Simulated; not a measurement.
# Cs2Cl6Cd2, a composed functional: a self-consistent calculation at fixed positions

Program: an electronic-structure code (development build), plane waves with its own PAW datasets. The cell is a known structure type with other elements put in, at an estimated volume. It was generated, and needn't be a real material.

## Input

Lengths are in Å, energies in eV and positions fractional. Keys for the starting density, mixing and convergence are left out.

```yaml
crystal:
  lattice:
    - [7.559073, 0.0, 0.0]
    - [-3.779537, 6.546354, 0.0]
    - [0.0, 0.0, 6.467667]
  atoms:
    - { symbol: Cs, position: [0.6667, 0.3333, 0.25] }
    - { symbol: Cs, position: [0.3334, 0.6667, 0.75] }
    - { symbol: Cl, position: [0.1667, 0.8333, 0.25] }
    - { symbol: Cl, position: [0.3334, 0.1667, 0.75] }
    - { symbol: Cl, position: [0.1667, 0.3334, 0.25] }
    - { symbol: Cl, position: [0.8333, 0.1667, 0.75] }
    - { symbol: Cl, position: [0.6666, 0.8333, 0.25] }
    - { symbol: Cl, position: [0.8333, 0.6666, 0.75] }
    - { symbol: Cd, position: [0.0, 0.0, 0.0] }
    - { symbol: Cd, position: [0.0, 0.0, 0.5] }
kpoints:
  mp_grid: { grid: [2, 2, 2], shift: [0, 0, 0] }
magnetization:
  spin_polarized: false
scf:
  occupations: { method: fermi_dirac }
hamiltonian:
  pseudopotentials: { kind: paw }
  xc:
    exchange: pbe
    correlation: pbe
    exx: { coeff: 0.336, omega: 0.27 }
basis:
  ecutwfc: 420
```

## Result

The hybrid ran on the mesh above. Its free energy and density were then corrected to a 3×3×3 mesh, by adding the change that a PBE run showed between the two meshes.

- Free energy: -34371.4976 eV per cell, -3437.1498 eV per atom (its zero depends on the PAW datasets)
- Valence electrons: 100
- k-points at the start of the run: 6
- Spin: not polarised

Electrons near each atom are the smooth valence density's integral over a sphere (radii in Å: Cs 1.40, Cl 1.28, Cd 1.40). The spheres may overlap, only waves up to 11 Å⁻¹ are summed, and the values aren't ionic charges.

| Atom | Electrons |
|---|---|
| Cs 1 | 6.68 |
| Cs 2 | 6.68 |
| Cl 3 | 6.21 |
| Cl 4 | 6.21 |
| Cl 5 | 6.21 |
| Cl 6 | 6.21 |
| Cl 7 | 6.21 |
| Cl 8 | 6.21 |
| Cd 9 | 18.49 |
| Cd 10 | 18.49 |

Long-wave Fourier components of the smooth valence density, as its integral over the cell times exp(-iG·r), in electrons:

| h k l | d, Å | Re | Im |
|---|---|---|---|
| 0 1 0 | 6.546 | 35.3 | 0.00 |
| 1 0 0 | 6.546 | 35.3 | 0.00 |
| 1 -1 0 | 6.546 | 35.3 | 0.00 |
| 0 1 1 | 4.601 | -0.09 | 0.00 |
| 0 1 -1 | 4.601 | 0.09 | 0.00 |
| 1 -1 1 | 4.601 | -0.09 | 0.00 |
| 1 -1 -1 | 4.601 | 0.09 | 0.00 |
| 1 0 1 | 4.601 | 0.09 | 0.00 |
| 1 0 -1 | 4.601 | -0.09 | 0.00 |
| 1 1 0 | 3.780 | 29.8 | 0.00 |
| 1 -2 0 | 3.780 | 29.8 | 0.00 |
| 2 -1 0 | 3.780 | 29.8 | -0.01 |
| 0 2 0 | 3.273 | 12.9 | 0.00 |
| 2 0 0 | 3.273 | 12.9 | 0.00 |

This state isn't known to be the ground state.
